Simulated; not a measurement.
# Li4Si2Zr, r2SCAN: a self-consistent calculation at fixed positions

Program: an electronic-structure code (development build), plane waves with its own PAW datasets. The cell is a known structure type with other elements put in, then strained and with its atoms displaced. It was generated, and needn't be a real material.

## Input

Lengths are in Å, energies in eV and positions fractional. Keys for the starting density, mixing and convergence are left out.

```yaml
crystal:
  lattice:
    - [4.665978, -0.039905, 0.007451]
    - [-2.367548, 4.006741, 0.013227]
    - [-2.334944, 1.37401, 6.199025]
  atoms:
    - { symbol: Li, position: [0.842326, 0.277521, 0.349363] }
    - { symbol: Li, position: [0.191037, 0.786991, 0.644125] }
    - { symbol: Li, position: [0.901389, 0.134271, 0.732734] }
    - { symbol: Li, position: [0.030511, 0.918715, 0.196924] }
    - { symbol: Si, position: [0.57306, 0.312175, 0.923486] }
    - { symbol: Si, position: [0.372056, 0.655777, 0.116225] }
    - { symbol: Zr, position: [0.495488, 0.568482, 0.469265] }
kpoints:
  mp_grid: { grid: [5, 5, 3], shift: [0.0, 0.5, 0.0] }
magnetization:
  spin_polarized: false
scf:
  occupations: { method: gaussian, width: 0.1552 }
  lower_state_search: "off"
hamiltonian:
  pseudopotentials: { kind: paw }
  xc: r2scan
basis:
  ecutwfc: 500
```

## Result

- Free energy: -6290.9289 eV per cell, -898.7041 eV per atom (its zero depends on the PAW datasets)
- Energy extrapolated to zero smearing: -6290.9053 eV per cell
- Valence electrons: 32
- k-points at the start of the run: 38
- Spin: not polarised

Electrons near each atom are the smooth valence density's integral over a sphere (radii in Å: Li 1.40, Si 1.40, Zr 1.40). The spheres may overlap, only waves up to 11 Å⁻¹ are summed, and the values aren't ionic charges.

| Atom | Electrons |
|---|---|
| Li 1 | 2.98 |
| Li 2 | 2.80 |
| Li 3 | 2.77 |
| Li 4 | 2.81 |
| Si 5 | 3.03 |
| Si 6 | 3.52 |
| Zr 7 | 10.29 |

Long-wave Fourier components of the smooth valence density, as its integral over the cell times exp(-iG·r), in electrons:

| h k l | d, Å | Re | Im |
|---|---|---|---|
| 0 0 1 | 6.197 | -7.50 | -2.54 |
| 1 -1 -1 | 3.965 | -5.56 | -1.83 |
| 1 0 0 | 3.913 | -4.86 | -0.17 |
| 0 1 0 | 3.891 | -5.34 | 2.42 |
| 1 -1 0 | 3.716 | 4.26 | 3.59 |
| 0 1 1 | 3.675 | 7.15 | -0.83 |
| 1 0 -1 | 3.663 | 4.02 | -1.02 |
| 0 0 2 | 3.099 | 1.72 | 0.48 |
| 1 -1 -2 | 3.059 | 5.48 | -0.14 |
| 1 0 1 | 3.041 | 4.15 | 0.64 |
| 0 1 -1 | 3.013 | 3.72 | -3.84 |
| 1 -1 1 | 2.739 | -2.61 | -4.53 |
| 0 1 2 | 2.730 | -2.98 | -1.18 |
| 1 0 -2 | 2.713 | -4.64 | 2.32 |

This state isn't known to be the ground state.
